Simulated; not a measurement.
# Nb4Hf6Ga6, a composed functional: a self-consistent calculation at fixed positions

Program: an electronic-structure code (development build), plane waves with its own PAW datasets. The cell is strained, with displaced atoms. It was generated, and needn't be a real material.

## Input

Lengths are in Å, energies in eV and positions fractional. Keys for the starting density, mixing and convergence are left out.

```yaml
crystal:
  lattice:
    - [3.820693, 6.791751, -0.032419]
    - [-3.867254, 6.818633, -0.1401]
    - [0.074443, -0.068859, 5.418639]
  atoms:
    - { symbol: Nb, position: [0.319943, 0.343634, 0.992325] }
    - { symbol: Nb, position: [0.66842, 0.662164, 0.508529] }
    - { symbol: Nb, position: [0.652338, 0.670435, 0.029536] }
    - { symbol: Nb, position: [0.335217, 0.343365, 0.500299] }
    - { symbol: Hf, position: [0.224244, 0.766857, 0.272813] }
    - { symbol: Hf, position: [0.253619, 0.97803, 0.756982] }
    - { symbol: Hf, position: [0.996437, 0.262758, 0.242341] }
    - { symbol: Hf, position: [0.736516, 0.265322, 0.773807] }
    - { symbol: Hf, position: [0.772123, 0.979012, 0.260327] }
    - { symbol: Hf, position: [0.998069, 0.767676, 0.732078] }
    - { symbol: Ga, position: [0.617576, 0.400779, 0.247933] }
    - { symbol: Ga, position: [0.610718, 0.996145, 0.748565] }
    - { symbol: Ga, position: [0.022338, 0.588251, 0.294917] }
    - { symbol: Ga, position: [0.382579, 0.624872, 0.779814] }
    - { symbol: Ga, position: [0.400496, 0.995794, 0.230742] }
    - { symbol: Ga, position: [0.993328, 0.386897, 0.761569] }
kpoints:
  mp_grid: { grid: [3, 3, 4], shift: [0.5, 0.5, 0.5] }
magnetization:
  spin_polarized: false
scf:
  occupations: { method: cold, width: 0.1276 }
  lower_state_search: "off"
hamiltonian:
  pseudopotentials: { kind: paw }
  xc:
    exchange: { pbe: { weight: 1.0, kappa: 0.883, mu: 0.1274 } }
    correlation: lda
basis:
  ecutwfc: 420
```

## Result

- Free energy: -134840.0584 eV per cell, -8427.5037 eV per atom (its zero depends on the PAW datasets)
- Energy extrapolated to zero smearing: -134840.0714 eV per cell
- Valence electrons: 286
- k-points at the start of the run: 18
- Spin: not polarised

Electrons near each atom are the smooth valence density's integral over a sphere (radii in Å: Nb 1.40, Hf 1.40, Ga 1.40). The spheres may overlap, only waves up to 11 Å⁻¹ are summed, and the values aren't ionic charges.

| Atom | Electrons |
|---|---|
| Nb 1 | 11.49 |
| Nb 2 | 11.54 |
| Nb 3 | 11.62 |
| Nb 4 | 11.49 |
| Hf 5 | 24.06 |
| Hf 6 | 24.10 |
| Hf 7 | 24.08 |
| Hf 8 | 24.06 |
| Hf 9 | 23.99 |
| Hf 10 | 24.12 |
| Ga 11 | 12.62 |
| Ga 12 | 12.54 |
| Ga 13 | 12.77 |
| Ga 14 | 12.75 |
| Ga 15 | 12.57 |
| Ga 16 | 12.55 |

Long-wave Fourier components of the smooth valence density, as its integral over the cell times exp(-iG·r), in electrons:

| h k l | d, Å | Re | Im |
|---|---|---|---|
| 1 1 0 | 6.803 | 17.1 | -1.31 |
| 0 1 0 | 6.710 | 10.6 | 7.61 |
| 1 0 0 | 6.674 | 16.5 | -0.55 |
| 0 0 1 | 5.416 | -0.77 | -0.64 |
| 0 1 -1 | 4.292 | 0.97 | -12.2 |
| 1 1 -1 | 4.290 | 2.55 | -15.7 |
| 1 0 1 | 4.229 | -5.50 | -5.86 |
| 1 1 1 | 4.186 | 2.55 | -3.85 |
| 1 0 -1 | 4.182 | -8.37 | 8.14 |
| 0 1 1 | 4.141 | 0.42 | -7.89 |
| 1 2 0 | 3.917 | -31.5 | 9.65 |
| 2 1 0 | 3.895 | -25.2 | 4.30 |
| 1 -1 0 | 3.843 | -33.3 | -3.54 |
| 2 2 0 | 3.402 | -27.9 | 0.21 |

This state isn't known to be the ground state.
